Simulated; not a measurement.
# Na2Ag2Br6, PBE: a self-consistent calculation at fixed positions

Program: an electronic-structure code (development build), plane waves with its own PAW datasets. The cell is a known structure type with other elements put in, then strained and with its atoms displaced. It was generated, and needn't be a real material.

## Input

Lengths are in Å, energies in eV and positions fractional. Keys for the starting density, mixing and convergence are left out.

```yaml
crystal:
  lattice:
    - [6.961716, -0.018213, 0.16699]
    - [-3.496631, 6.230582, -0.076656]
    - [-3.328804, 2.090371, 6.625242]
  atoms:
    - { symbol: Na, position: [0.141557, 0.84544, 0.445712] }
    - { symbol: Na, position: [0.854554, 0.143019, 0.573974] }
    - { symbol: Ag, position: [0.351753, 0.65103, 0.048698] }
    - { symbol: Ag, position: [0.640746, 0.342022, 0.980901] }
    - { symbol: Br, position: [0.432988, 0.890724, 0.240515] }
    - { symbol: Br, position: [0.063264, 0.272118, 0.22874] }
    - { symbol: Br, position: [0.727062, 0.539967, 0.240141] }
    - { symbol: Br, position: [0.534422, 0.04302, 0.76848] }
    - { symbol: Br, position: [0.94841, 0.749209, 0.770561] }
    - { symbol: Br, position: [0.308765, 0.463543, 0.766762] }
kpoints:
  mp_grid: { grid: [3, 3, 3], shift: [0.5, 0.0, 0.0] }
magnetization:
  spin_polarized: false
scf:
  occupations: { method: fermi_dirac }
  lower_state_search: "off"
hamiltonian:
  pseudopotentials: { kind: paw }
  xc: pbe
basis:
  ecutwfc: 420
```

## Result

- Free energy: -34859.9015 eV per cell, -3485.9902 eV per atom (its zero depends on the PAW datasets)
- Energy extrapolated to zero smearing: -34859.7444 eV per cell
- Valence electrons: 98
- k-points at the start of the run: 14
- Spin: not polarised

Electrons near each atom are the smooth valence density's integral over a sphere (radii in Å: Na 1.40, Ag 1.40, Br 1.40). The spheres may overlap, only waves up to 11 Å⁻¹ are summed, and the values aren't ionic charges.

| Atom | Electrons |
|---|---|
| Na 1 | 8.22 |
| Na 2 | 8.21 |
| Ag 3 | 17.96 |
| Ag 4 | 17.89 |
| Br 5 | 6.10 |
| Br 6 | 6.03 |
| Br 7 | 6.06 |
| Br 8 | 6.03 |
| Br 9 | 6.03 |
| Br 10 | 6.05 |

Long-wave Fourier components of the smooth valence density, as its integral over the cell times exp(-iG·r), in electrons:

| h k l | d, Å | Re | Im |
|---|---|---|---|
| 0 0 1 | 6.701 | 22.1 | -2.21 |
| 0 1 0 | 5.939 | -11.4 | 2.22 |
| 1 0 0 | 5.870 | -13.6 | -1.49 |
| 1 -1 -1 | 5.760 | -9.42 | -2.12 |
| 1 -1 0 | 5.301 | -16.3 | 0.70 |
| 0 1 1 | 5.296 | -19.2 | 2.63 |
| 1 0 -1 | 5.094 | -20.9 | -0.91 |
| 1 0 1 | 3.951 | -32.6 | 1.00 |
| 0 1 -1 | 3.905 | -31.1 | -5.09 |
| 1 -1 -2 | 3.800 | -30.7 | -5.18 |
| 1 -2 -1 | 3.571 | 28.7 | 3.65 |
| 1 1 0 | 3.554 | 34.0 | 0.65 |
| 2 -1 -1 | 3.478 | 31.0 | 4.83 |
| 1 -1 1 | 3.418 | -2.87 | 1.29 |

This state isn't known to be the ground state.
